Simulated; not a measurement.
# Mg2P4O8, RPBE: a self-consistent calculation at fixed positions

Program: an electronic-structure code (development build), plane waves with its own PAW datasets. The cell is a known structure type with other elements put in, at an estimated volume. It was generated, and needn't be a real material.

## Input

Lengths are in Å, energies in eV and positions fractional. Keys for the starting density, mixing and convergence are left out.

```yaml
crystal:
  lattice:
    - [0.0, 4.372863, 4.372863]
    - [4.372863, 0.0, 4.372863]
    - [4.372863, 4.372863, 0.0]
  atoms:
    - { symbol: Mg, position: [0.0, 0.0, 0.0] }
    - { symbol: Mg, position: [0.25, 0.25, 0.25] }
    - { symbol: P, position: [0.625, 0.625, 0.625] }
    - { symbol: P, position: [0.125, 0.625, 0.625] }
    - { symbol: P, position: [0.625, 0.625, 0.125] }
    - { symbol: P, position: [0.625, 0.125, 0.625] }
    - { symbol: O, position: [0.384, 0.384, 0.384] }
    - { symbol: O, position: [0.402, 0.866, 0.866] }
    - { symbol: O, position: [0.384, 0.384, 0.848] }
    - { symbol: O, position: [0.866, 0.402, 0.866] }
    - { symbol: O, position: [0.848, 0.384, 0.384] }
    - { symbol: O, position: [0.866, 0.866, 0.866] }
    - { symbol: O, position: [0.384, 0.848, 0.384] }
    - { symbol: O, position: [0.866, 0.866, 0.402] }
kpoints:
  mp_grid: { grid: [4, 4, 4], shift: [0.0, 0.0, 0.0] }
magnetization:
  spin_polarized: false
scf:
  occupations: { method: methfessel_paxton, width: 0.0153 }
  lower_state_search: "off"
hamiltonian:
  pseudopotentials: { kind: paw }
  xc: rpbe
basis:
  ecutwfc: 420
```

## Result

- Free energy: -11437.0578 eV per cell, -816.9327 eV per atom (its zero depends on the PAW datasets)
- Energy extrapolated to zero smearing: -11437.0578 eV per cell
- Valence electrons: 88
- k-points at the start of the run: 8
- Spin: not polarised

Electrons near each atom are the smooth valence density's integral over a sphere (radii in Å: Mg 1.40, P 1.39, O 0.95). The spheres may overlap, only waves up to 11 Å⁻¹ are summed, and the values aren't ionic charges.

| Atom | Electrons |
|---|---|
| Mg 1 | 9.43 |
| Mg 2 | 9.43 |
| P 3 | 4.42 |
| P 4 | 4.42 |
| P 5 | 4.42 |
| P 6 | 4.42 |
| O 7 | 5.65 |
| O 8 | 5.65 |
| O 9 | 5.65 |
| O 10 | 5.65 |
| O 11 | 5.65 |
| O 12 | 5.65 |
| O 13 | 5.65 |
| O 14 | 5.65 |

Long-wave Fourier components of the smooth valence density, as its integral over the cell times exp(-iG·r), in electrons:

| h k l | d, Å | Re | Im |
|---|---|---|---|
| 0 0 1 | 5.049 | 1.23 | -1.23 |
| 0 1 0 | 5.049 | 1.23 | -1.23 |
| 1 0 0 | 5.049 | 1.23 | -1.23 |
| 1 1 1 | 5.049 | 1.23 | 1.23 |
| 0 1 -1 | 3.092 | 14.8 | 0.00 |
| 1 0 -1 | 3.092 | 14.8 | 0.00 |
| 1 1 2 | 3.092 | 14.8 | 0.00 |
| 1 2 1 | 3.092 | 14.8 | 0.00 |
| 1 -1 0 | 3.092 | 14.8 | 0.00 |
| 2 1 1 | 3.092 | 14.8 | 0.00 |
| 0 1 2 | 2.637 | 7.72 | 7.72 |
| 0 2 1 | 2.637 | 7.72 | 7.72 |
| 1 0 2 | 2.637 | 7.72 | 7.72 |
| 1 2 2 | 2.637 | 7.72 | -7.72 |

This state isn't known to be the ground state.
